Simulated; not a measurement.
# O3Gd2Na2, PBE: a self-consistent calculation at fixed positions

Program: an electronic-structure code (development build), plane waves with its own PAW datasets. The cell is a crystal's, with a point defect. It was generated, and needn't be a real material.

## Input

Lengths are in Å, energies in eV and positions fractional. Keys for the starting density, mixing and convergence are left out.

```yaml
crystal:
  lattice:
    - [0.112277, 4.659069, -0.038061]
    - [4.64585, 0.112277, -0.015994]
    - [2.397112, 2.428625, -5.28287]
  atoms:
    - { symbol: O, position: [0.205134, 0.228878, 0.555714] }
    - { symbol: O, position: [0.956262, 0.505032, 0.991313] }
    - { symbol: O, position: [0.53912, 0.015449, 0.942594] }
    - { symbol: Gd, position: [0.040696, 0.999528, 0.023633] }
    - { symbol: Gd, position: [0.712183, 0.192632, 0.544346] }
    - { symbol: Na, position: [0.516928, 0.513291, 0.96524] }
    - { symbol: Na, position: [0.153319, 0.67505, 0.54207] }
kpoints:
  mp_grid: { grid: [4, 4, 4], shift: [0.0, 0.5, 0.0] }
magnetization:
  spin_polarized: false
scf:
  occupations: { method: fermi_dirac }
  lower_state_search: "off"
hamiltonian:
  pseudopotentials: { kind: paw }
  xc: pbe
basis:
  ecutwfc: 420
```

## Result

- Free energy: -23331.5946 eV per cell, -3333.0849 eV per atom (its zero depends on the PAW datasets)
- Energy extrapolated to zero smearing: -23330.7770 eV per cell
- Valence electrons: 72
- k-points at the start of the run: 32
- Spin: not polarised

Electrons near each atom are the smooth valence density's integral over a sphere (radii in Å: O 0.95, Gd 1.40, Na 1.40). The spheres may overlap, only waves up to 11 Å⁻¹ are summed, and the values aren't ionic charges.

| Atom | Electrons |
|---|---|
| O 1 | 5.63 |
| O 2 | 5.61 |
| O 3 | 5.72 |
| Gd 4 | 16.00 |
| Gd 5 | 16.07 |
| Na 6 | 8.60 |
| Na 7 | 8.60 |

Long-wave Fourier components of the smooth valence density, as its integral over the cell times exp(-iG·r), in electrons:

| h k l | d, Å | Re | Im |
|---|---|---|---|
| 0 0 1 | 5.255 | 6.05 | 9.89 |
| 1 0 1 | 4.282 | 1.91 | -5.92 |
| 0 1 1 | 4.256 | 7.11 | 9.44 |
| 0 1 0 | 4.236 | 7.70 | -10.7 |
| 1 0 0 | 4.231 | 8.02 | 1.88 |
| 1 1 1 | 3.369 | -2.78 | -14.3 |
| 1 -1 0 | 3.210 | -4.70 | -2.63 |
| 1 1 2 | 2.857 | 18.1 | -1.86 |
| 1 0 2 | 2.821 | 4.42 | -8.66 |
| 1 1 0 | 2.816 | 15.0 | 6.29 |
| 0 1 2 | 2.805 | -1.29 | -9.84 |
| 0 1 -1 | 2.788 | -0.41 | 8.84 |
| 1 0 -1 | 2.778 | 1.69 | 3.39 |
| 1 -1 1 | 2.748 | 18.2 | -8.89 |

This state isn't known to be the ground state.
